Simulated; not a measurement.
# Br6C2H2, r2SCAN: a self-consistent calculation at fixed positions

Program: an electronic-structure code (development build), plane waves with its own PAW datasets. The cell is disordered. It was generated, and needn't be a real material.

## Input

Lengths are in Å, energies in eV and positions fractional. Keys for the starting density, mixing and convergence are left out.

```yaml
crystal:
  lattice:
    - [7.331949, -0.348549, 0.56692]
    - [0.022291, 4.817909, 0.288717]
    - [-0.686058, 1.745238, 8.012136]
  atoms:
    - { symbol: Br, position: [0.241487, 0.803493, 0.458819] }
    - { symbol: Br, position: [0.87302, 0.195546, 0.109229] }
    - { symbol: Br, position: [0.304701, 0.438218, 0.155876] }
    - { symbol: Br, position: [0.37322, 0.080302, 0.857791] }
    - { symbol: Br, position: [0.639434, 0.675436, 0.681081] }
    - { symbol: Br, position: [0.965406, 0.212825, 0.622115] }
    - { symbol: C, position: [0.603419, 0.743372, 0.302241] }
    - { symbol: C, position: [0.084363, 0.62435, 0.830038] }
    - { symbol: H, position: [0.882147, 0.737374, 0.432429] }
    - { symbol: H, position: [0.817222, 0.751211, 0.954439] }
kpoints:
  mp_grid: { grid: [3, 4, 3], shift: [0.5, 0.0, 0.0] }
magnetization:
  spin_polarized: false
scf:
  occupations: { method: gaussian, width: 0.1058 }
  lower_state_search: "off"
hamiltonian:
  pseudopotentials: { kind: paw }
  xc: r2scan
basis:
  ecutwfc: 500
```

## Result

- Free energy: -17271.7146 eV per cell, -1727.1715 eV per atom (its zero depends on the PAW datasets)
- Energy extrapolated to zero smearing: -17271.6826 eV per cell
- Valence electrons: 52
- k-points at the start of the run: 19
- Spin: not polarised

Electrons near each atom are the smooth valence density's integral over a sphere (radii in Å: Br 1.40, C 1.06, H 0.66). The spheres may overlap, only waves up to 11 Å⁻¹ are summed, and the values aren't ionic charges.

| Atom | Electrons |
|---|---|
| Br 1 | 5.77 |
| Br 2 | 5.78 |
| Br 3 | 5.77 |
| Br 4 | 5.78 |
| Br 5 | 5.76 |
| Br 6 | 5.79 |
| C 7 | 2.73 |
| C 8 | 2.72 |
| H 9 | 0.37 |
| H 10 | 0.36 |

Long-wave Fourier components of the smooth valence density, as its integral over the cell times exp(-iG·r), in electrons:

| h k l | d, Å | Re | Im |
|---|---|---|---|
| 0 0 1 | 7.924 | -0.28 | 3.71 |
| 1 0 0 | 7.356 | 1.54 | -4.07 |
| 1 0 -1 | 5.413 | 0.27 | -2.05 |
| 1 0 1 | 5.370 | -2.57 | 0.45 |
| 0 1 0 | 4.645 | -0.27 | 1.77 |
| 0 1 1 | 4.581 | -1.80 | -5.89 |
| 1 -1 0 | 3.990 | 0.17 | 6.91 |
| 0 0 2 | 3.962 | -3.09 | -4.49 |
| 1 -1 -1 | 3.958 | -6.39 | 0.53 |
| 1 1 0 | 3.868 | 0.52 | -6.20 |
| 1 1 1 | 3.823 | 0.80 | 1.59 |
| 2 0 0 | 3.678 | -2.70 | 4.11 |
| 0 1 -1 | 3.606 | -0.06 | -8.71 |
| 0 1 2 | 3.518 | -5.33 | 3.53 |

This state isn't known to be the ground state.
